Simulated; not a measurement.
# Rb2RuCl6, a composed functional: a self-consistent calculation at fixed positions

Program: an electronic-structure code (development build), plane waves with its own PAW datasets. The cell is a known structure type with other elements put in, at an estimated volume. It was generated, and needn't be a real material.

## Input

Lengths are in Å, energies in eV and positions fractional. Keys for the starting density, mixing and convergence are left out.

```yaml
crystal:
  lattice:
    - [0.0, 4.88845919, 4.88845919]
    - [4.88845919, 0.0, 4.88845919]
    - [4.88845919, 4.88845919, 0.0]
  atoms:
    - { symbol: Rb, position: [0.25, 0.25, 0.25] }
    - { symbol: Rb, position: [0.75, 0.75, 0.75] }
    - { symbol: Ru, position: [0.0, 0.0, 0.0] }
    - { symbol: Cl, position: [0.76082, 0.23918, 0.23918] }
    - { symbol: Cl, position: [0.23918, 0.76082, 0.23918] }
    - { symbol: Cl, position: [0.23918, 0.76082, 0.76082] }
    - { symbol: Cl, position: [0.76082, 0.23918, 0.76082] }
    - { symbol: Cl, position: [0.23918, 0.23918, 0.76082] }
    - { symbol: Cl, position: [0.76082, 0.76082, 0.23918] }
kpoints:
  mp_grid: { grid: [3, 3, 3], shift: [0.0, 0.0, 0.0] }
magnetization:
  spin_polarized: false
scf:
  occupations: { method: gaussian, width: 0.0228 }
  lower_state_search: "off"
hamiltonian:
  pseudopotentials: { kind: paw }
  xc: { exchange: { pbe: 0.79, b88: 0.21 }, correlation: lyp }
basis:
  ecutwfc: 420
```

## Result

- Free energy: -18919.1652 eV per cell, -2102.1295 eV per atom (its zero depends on the PAW datasets)
- Energy extrapolated to zero smearing: -18919.1618 eV per cell
- Valence electrons: 76
- k-points at the start of the run: 4
- Spin: not polarised

Electrons near each atom are the smooth valence density's integral over a sphere (radii in Å: Rb 1.40, Ru 1.40, Cl 1.28). The spheres may overlap, only waves up to 11 Å⁻¹ are summed, and the values aren't ionic charges.

| Atom | Electrons |
|---|---|
| Rb 1 | 7.45 |
| Rb 2 | 7.45 |
| Ru 3 | 15.17 |
| Cl 4 | 6.23 |
| Cl 5 | 6.23 |
| Cl 6 | 6.23 |
| Cl 7 | 6.23 |
| Cl 8 | 6.23 |
| Cl 9 | 6.23 |

Long-wave Fourier components of the smooth valence density, as its integral over the cell times exp(-iG·r), in electrons:

| h k l | d, Å | Re | Im |
|---|---|---|---|
| 0 0 1 | 5.645 | 15.8 | 0.00 |
| 0 1 0 | 5.645 | 15.8 | 0.00 |
| 1 0 0 | 5.645 | 15.8 | 0.00 |
| 1 1 1 | 5.645 | 15.8 | 0.00 |
| 0 1 1 | 4.888 | 10.9 | 0.00 |
| 1 0 1 | 4.888 | 10.9 | 0.00 |
| 1 1 0 | 4.888 | 10.9 | 0.00 |
| 1 2 1 | 3.457 | 12.1 | 0.00 |
| 2 1 1 | 3.457 | 12.1 | 0.00 |
| 0 1 -1 | 3.457 | 12.1 | 0.00 |
| 1 0 -1 | 3.457 | 12.1 | 0.00 |
| 1 1 2 | 3.457 | 12.1 | 0.00 |
| 1 -1 0 | 3.457 | 12.1 | 0.00 |
| 1 1 -1 | 2.948 | 8.91 | 0.00 |

This state isn't known to be the ground state.
